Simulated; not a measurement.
# K2NaAlF6, a composed functional: a self-consistent calculation at fixed positions

Program: an electronic-structure code (development build), plane waves with its own PAW datasets. The cell is strained, with displaced atoms. It was generated, and needn't be a real material.

## Input

Lengths are in Å, energies in eV and positions fractional. Keys for the starting density, mixing and convergence are left out.

```yaml
crystal:
  lattice:
    - [0.143397, 4.219673, 4.155137]
    - [4.217416, 0.076504, 4.22203]
    - [4.137992, 4.207143, 0.155927]
  atoms:
    - { symbol: K, position: [0.292262, 0.243475, 0.221461] }
    - { symbol: K, position: [0.718978, 0.740888, 0.78814] }
    - { symbol: Na, position: [0.490778, 0.503772, 0.513201] }
    - { symbol: Al, position: [0.999025, 0.025918, 0.977275] }
    - { symbol: F, position: [0.768451, 0.221677, 0.223843] }
    - { symbol: F, position: [0.22552, 0.816643, 0.184552] }
    - { symbol: F, position: [0.246534, 0.756538, 0.777699] }
    - { symbol: F, position: [0.773625, 0.188232, 0.792539] }
    - { symbol: F, position: [0.244847, 0.216733, 0.721635] }
    - { symbol: F, position: [0.689484, 0.838684, 0.259254] }
kpoints:
  mp_grid: { grid: [4, 4, 4], shift: [0.0, 0.0, 0.0] }
magnetization:
  spin_polarized: false
scf:
  occupations: { method: tetrahedron }
  lower_state_search: "off"
hamiltonian:
  pseudopotentials: { kind: paw }
  xc:
    exchange: { pbe: { weight: 1.0, kappa: 0.947, mu: 0.1261 } }
    correlation: pbe
basis:
  ecutwfc: 420
```

## Result

- Free energy: -9836.5350 eV per cell, -983.6535 eV per atom (its zero depends on the PAW datasets)
- Valence electrons: 72
- k-points at the start of the run: 36
- Spin: not polarised

Electrons near each atom are the smooth valence density's integral over a sphere (radii in Å: K 1.40, Na 1.40, Al 1.40, F 0.96). The spheres may overlap, only waves up to 11 Å⁻¹ are summed, and the values aren't ionic charges.

| Atom | Electrons |
|---|---|
| K 1 | 7.89 |
| K 2 | 7.84 |
| Na 3 | 8.46 |
| Al 4 | 4.26 |
| F 5 | 6.75 |
| F 6 | 6.75 |
| F 7 | 6.73 |
| F 8 | 6.78 |
| F 9 | 6.76 |
| F 10 | 6.72 |

Long-wave Fourier components of the smooth valence density, as the integral over the cell of the density times exp(-iG·r), in electrons:

| h k l | d, Å | Re | Im |
|---|---|---|---|
| 1 1 1 | 4.914 | 2.09 | 0.90 |
| 0 1 0 | 4.796 | 4.83 | -0.80 |
| 1 0 0 | 4.690 | -8.86 | -0.83 |
| 0 0 1 | 4.671 | 1.38 | 0.86 |
| 1 0 1 | 4.174 | 9.28 | 2.64 |
| 1 1 0 | 4.105 | 8.43 | -0.37 |
| 0 1 1 | 4.101 | 7.28 | -2.38 |
| 1 2 1 | 2.983 | 8.74 | 0.00 |
| 2 1 1 | 2.958 | 6.46 | -4.66 |
| 1 1 2 | 2.947 | 6.41 | -1.21 |
| 1 -1 0 | 2.904 | 5.15 | 4.33 |
| 0 1 -1 | 2.897 | 9.07 | 4.95 |
| 1 0 -1 | 2.826 | 5.34 | -0.98 |
| 2 1 2 | 2.547 | -6.32 | 0.60 |

This state isn't known to be the ground state.
